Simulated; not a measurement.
# Br6Li6Te, PBE: a self-consistent calculation at fixed positions

Program: an electronic-structure code (development build), plane waves with its own PAW datasets. The cell is a known structure type with other elements put in, then strained and with its atoms displaced. It was generated, and needn't be a real material.

## Input

Lengths are in Å, energies in eV and positions fractional. Keys for the starting density, mixing and convergence are left out.

```yaml
crystal:
  lattice:
    - [5.099743, 2.82998, 2.883006]
    - [-5.062412, 2.945133, 2.70592]
    - [0.118391, -5.872345, 2.890222]
  atoms:
    - { symbol: Br, position: [0.909819, 0.211032, 0.327195] }
    - { symbol: Br, position: [0.311728, 0.925026, 0.227484] }
    - { symbol: Br, position: [0.196869, 0.319565, 0.957572] }
    - { symbol: Br, position: [0.085311, 0.784451, 0.674489] }
    - { symbol: Br, position: [0.67405, 0.115006, 0.793294] }
    - { symbol: Br, position: [0.764127, 0.635026, 0.028759] }
    - { symbol: Li, position: [0.59896, 0.311911, 0.091397] }
    - { symbol: Li, position: [0.109057, 0.617631, 0.285724] }
    - { symbol: Li, position: [0.282373, 0.077935, 0.585671] }
    - { symbol: Li, position: [0.419902, 0.70104, 0.895097] }
    - { symbol: Li, position: [0.928869, 0.424871, 0.710055] }
    - { symbol: Li, position: [0.735665, 0.912291, 0.441966] }
    - { symbol: Te, position: [0.007071, 0.005018, 0.010889] }
kpoints:
  mp_grid: { grid: [3, 3, 3], shift: [0.5, 0.5, 0.0] }
magnetization:
  spin_polarized: false
scf:
  occupations: { method: fermi_dirac }
  lower_state_search: "off"
hamiltonian:
  pseudopotentials: { kind: paw }
  xc: pbe
basis:
  ecutwfc: 420
```

## Result

- Free energy: -24909.3212 eV per cell, -1916.1016 eV per atom (its zero depends on the PAW datasets)
- Energy extrapolated to zero smearing: -24909.2398 eV per cell
- Valence electrons: 76
- k-points at the start of the run: 14
- Spin: not polarised

Electrons near each atom are the smooth valence density's integral over a sphere (radii in Å: Br 1.40, Li 1.40, Te 1.40). The spheres may overlap, only waves up to 11 Å⁻¹ are summed, and the values aren't ionic charges.

| Atom | Electrons |
|---|---|
| Br 1 | 6.33 |
| Br 2 | 6.36 |
| Br 3 | 6.44 |
| Br 4 | 6.33 |
| Br 5 | 6.29 |
| Br 6 | 6.29 |
| Li 7 | 3.08 |
| Li 8 | 2.92 |
| Li 9 | 2.95 |
| Li 10 | 2.70 |
| Li 11 | 2.95 |
| Li 12 | 2.73 |
| Te 13 | 14.83 |

Long-wave Fourier components of the smooth valence density, as its integral over the cell times exp(-iG·r), in electrons:

| h k l | d, Å | Re | Im |
|---|---|---|---|
| 0 0 1 | 6.157 | 20.1 | -0.01 |
| 1 0 0 | 6.131 | 20.1 | -0.54 |
| 0 1 0 | 6.003 | 17.8 | -1.67 |
| 0 1 -1 | 5.110 | 4.35 | -0.27 |
| 1 -1 0 | 5.078 | 4.12 | -2.01 |
| 1 0 -1 | 5.013 | 7.72 | 1.36 |
| 1 -1 1 | 3.999 | 16.8 | -1.65 |
| 1 0 1 | 3.887 | 5.03 | -0.38 |
| 1 1 -1 | 3.856 | 14.4 | -0.79 |
| 1 -1 -1 | 3.840 | 14.8 | 0.63 |
| 1 1 0 | 3.782 | 10.2 | -2.56 |
| 0 1 1 | 3.780 | 3.84 | -3.03 |
| 0 1 -2 | 3.137 | 2.35 | 0.23 |
| 2 -1 0 | 3.115 | 5.24 | 0.42 |

This state isn't known to be the ground state.
